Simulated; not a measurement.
# HB, BLYP: a self-consistent calculation at fixed positions

Program: an electronic-structure code (development build), plane waves with its own PAW datasets. The cell is a known structure type with other elements put in, at an estimated volume. It was generated, and needn't be a real material.

## Input

Lengths are in Å, energies in eV and positions fractional. Keys for the starting density, mixing and convergence are left out.

```yaml
crystal:
  lattice:
    - [0.0, 1.985855, 1.985855]
    - [1.985855, 0.0, 1.985855]
    - [1.985855, 1.985855, 0.0]
  atoms:
    - { symbol: H, position: [0.0, 0.0, 0.0] }
    - { symbol: B, position: [0.5, 0.5, 0.5] }
kpoints:
  mp_grid: { grid: [8, 8, 8], shift: [0.0, 0.0, 0.0] }
magnetization:
  spin_polarized: false
scf:
  occupations: { method: fermi_dirac }
  lower_state_search: "off"
hamiltonian:
  pseudopotentials: { kind: paw }
  xc: blyp
basis:
  ecutwfc: 420
```

## Result

- Free energy: -168.0178 eV per cell, -84.0089 eV per atom (its zero depends on the PAW datasets)
- Energy extrapolated to zero smearing: -168.0103 eV per cell
- Valence electrons: 4
- k-points at the start of the run: 29
- Spin: not polarised

Electrons near each atom are the smooth valence density's integral over a sphere (radii in Å: H 0.66, B 1.15). The spheres may overlap, only waves up to 11 Å⁻¹ are summed, and the values aren't ionic charges.

| Atom | Electrons |
|---|---|
| H 1 | 0.55 |
| B 2 | 2.13 |

Long-wave Fourier components of the smooth valence density, as its integral over the cell times exp(-iG·r), in electrons:

| h k l | d, Å | Re | Im |
|---|---|---|---|
| 0 0 1 | 2.293 | -0.18 | 0.00 |
| 0 1 0 | 2.293 | -0.18 | 0.00 |
| 1 0 0 | 2.293 | -0.18 | 0.00 |
| 1 1 1 | 2.293 | -0.18 | 0.00 |
| 0 1 1 | 1.986 | 0.75 | 0.00 |
| 1 0 1 | 1.986 | 0.75 | 0.00 |
| 1 1 0 | 1.986 | 0.75 | 0.00 |
| 0 1 -1 | 1.404 | 0.18 | 0.00 |
| 1 0 -1 | 1.404 | 0.18 | 0.00 |
| 1 1 2 | 1.404 | 0.18 | 0.00 |
| 1 2 1 | 1.404 | 0.18 | 0.00 |
| 1 -1 0 | 1.404 | 0.18 | 0.00 |
| 2 1 1 | 1.404 | 0.18 | 0.00 |
| 0 1 2 | 1.198 | 0.14 | 0.00 |

This state isn't known to be the ground state.
